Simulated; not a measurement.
# Tm2As4Cu2, PBE: a self-consistent calculation at fixed positions

Program: an electronic-structure code (development build), plane waves with its own PAW datasets. The cell matches entry 8100828 of the Crystallography Open Database, at 1.008 times its volume per atom.

## Input

Lengths are in Å, energies in eV and positions fractional. Keys for the starting density, mixing and convergence are left out.

```yaml
crystal:
  lattice:
    - [3.8649, 0.0, 0.0]
    - [0.0, 3.8649, 0.0]
    - [0.0, 0.0, 9.805655]
  atoms:
    - { symbol: Tm, position: [0.25, 0.25, 0.23632] }
    - { symbol: Tm, position: [0.75, 0.75, 0.76368] }
    - { symbol: As, position: [0.75, 0.25, 0.0] }
    - { symbol: As, position: [0.25, 0.75, 0.0] }
    - { symbol: As, position: [0.75, 0.75, 0.33565] }
    - { symbol: As, position: [0.25, 0.25, 0.66435] }
    - { symbol: Cu, position: [0.75, 0.25, 0.5] }
    - { symbol: Cu, position: [0.25, 0.75, 0.5] }
kpoints:
  mp_grid: { grid: [5, 5, 2], shift: [0.5, 0.5, 0.5] }
magnetization:
  spin_polarized: false
scf:
  occupations: { method: fermi_dirac }
  lower_state_search: "off"
hamiltonian:
  pseudopotentials: { kind: paw }
  xc: pbe
basis:
  ecutwfc: 420
```

## Result

- Free energy: -58503.2788 eV per cell, -7312.9098 eV per atom (its zero depends on the PAW datasets)
- Energy extrapolated to zero smearing: -58502.9126 eV per cell
- Valence electrons: 144
- k-points at the start of the run: 6
- Spin: not polarised

Electrons near each atom are the smooth valence density's integral over a sphere (radii in Å: Tm 1.40, As 1.40, Cu 1.40). The spheres may overlap, only waves up to 11 Å⁻¹ are summed, and the values aren't ionic charges.

| Atom | Electrons |
|---|---|
| Tm 1 | 20.94 |
| Tm 2 | 20.94 |
| As 3 | 14.07 |
| As 4 | 14.07 |
| As 5 | 14.28 |
| As 6 | 14.28 |
| Cu 7 | 18.68 |
| Cu 8 | 18.68 |

Long-wave Fourier components of the smooth valence density, as its integral over the cell times exp(-iG·r), in electrons:

| h k l | d, Å | Re | Im |
|---|---|---|---|
| 0 0 1 | 9.806 | -19.2 | 0.00 |
| 0 0 2 | 4.903 | 8.91 | 0.00 |
| 0 1 1 | 3.596 | -15.2 | 0.00 |
| 0 1 -1 | 3.596 | 15.2 | 0.00 |
| 1 0 1 | 3.596 | -15.2 | 0.00 |
| 1 0 -1 | 3.596 | 15.2 | 0.00 |
| 0 0 3 | 3.269 | 3.64 | 0.00 |
| 0 1 2 | 3.035 | -23.3 | 0.00 |
| 0 1 -2 | 3.035 | 23.3 | 0.00 |
| 1 0 2 | 3.035 | -23.3 | 0.00 |
| 1 0 -2 | 3.035 | 23.3 | 0.00 |
| 1 1 0 | 2.733 | -1.86 | 0.00 |
| 1 -1 0 | 2.733 | 1.86 | 0.00 |
| 1 1 1 | 2.633 | -2.05 | 0.00 |

This state isn't known to be the ground state.
